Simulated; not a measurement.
# ZrAg2As2, RPBE with spin-orbit coupling: a self-consistent calculation at fixed positions

Program: an electronic-structure code (development build), plane waves with its own PAW datasets. The cell is a known structure type with other elements put in, then strained and with its atoms displaced. It was generated, and needn't be a real material.

## Input

Lengths are in Å, energies in eV and positions fractional. Keys for the starting density, mixing and convergence are left out.

```yaml
crystal:
  lattice:
    - [0.040679, 4.38286, -0.014964]
    - [4.354058, 0.040679, 0.007909]
    - [2.188032, 2.229436, -5.150618]
  atoms:
    - { symbol: Zr, position: [0.988108, 0.999652, 0.008026] }
    - { symbol: Ag, position: [0.740591, 0.241364, 0.513995] }
    - { symbol: Ag, position: [0.248766, 0.732414, 0.496589] }
    - { symbol: As, position: [0.384007, 0.377479, 0.23045] }
    - { symbol: As, position: [0.605104, 0.606529, 0.782822] }
kpoints:
  mp_grid: { grid: [5, 5, 4], shift: [0.5, 0.5, 0.5] }
magnetization:
  noncollinear: true
  spin_orbit: true
scf:
  occupations: { method: fermi_dirac }
hamiltonian:
  pseudopotentials: { kind: paw_fr }
  xc: rpbe
basis:
  ecutwfc: 420
```

## Result

- Free energy: -29116.3726 eV per cell, -5823.2745 eV per atom (its zero depends on the PAW datasets)
- Energy extrapolated to zero smearing: -29116.3143 eV per cell
- Valence electrons: 80
- k-points at the start of the run: 50
- Spin: spinor wavefunctions, with every site's spin moment under 0.01 μB

Electrons near each atom are the smooth valence density's integral over a sphere (radii in Å: Zr 1.40, Ag 1.40, As 1.40). The spheres may overlap, only waves up to 11 Å⁻¹ are summed, and the values aren't ionic charges.

| Atom | Electrons |
|---|---|
| Zr 1 | 9.74 |
| Ag 2 | 18.22 |
| Ag 3 | 18.23 |
| As 4 | 14.30 |
| As 5 | 14.28 |

Long-wave Fourier components of the smooth valence density, as its integral over the cell times exp(-iG·r), in electrons:

| h k l | d, Å | Re | Im |
|---|---|---|---|
| 0 0 1 | 5.147 | -19.4 | 0.45 |
| 1 0 1 | 4.042 | -11.0 | 0.33 |
| 1 0 0 | 4.022 | -11.1 | -0.06 |
| 0 1 0 | 4.015 | -10.8 | -0.95 |
| 0 1 1 | 4.004 | -8.00 | -0.42 |
| 1 1 1 | 3.118 | 0.83 | -1.10 |
| 1 -1 0 | 3.060 | 0.71 | 1.38 |
| 1 0 2 | 2.711 | 16.8 | -0.67 |
| 0 1 -1 | 2.700 | 14.2 | 1.10 |
| 1 0 -1 | 2.693 | 16.3 | 1.47 |
| 0 1 2 | 2.690 | 11.1 | -0.86 |
| 1 1 2 | 2.669 | 31.0 | 1.01 |
| 1 1 0 | 2.664 | 30.7 | 3.28 |
| 1 -1 1 | 2.639 | 30.2 | -1.90 |

This state isn't known to be the ground state.
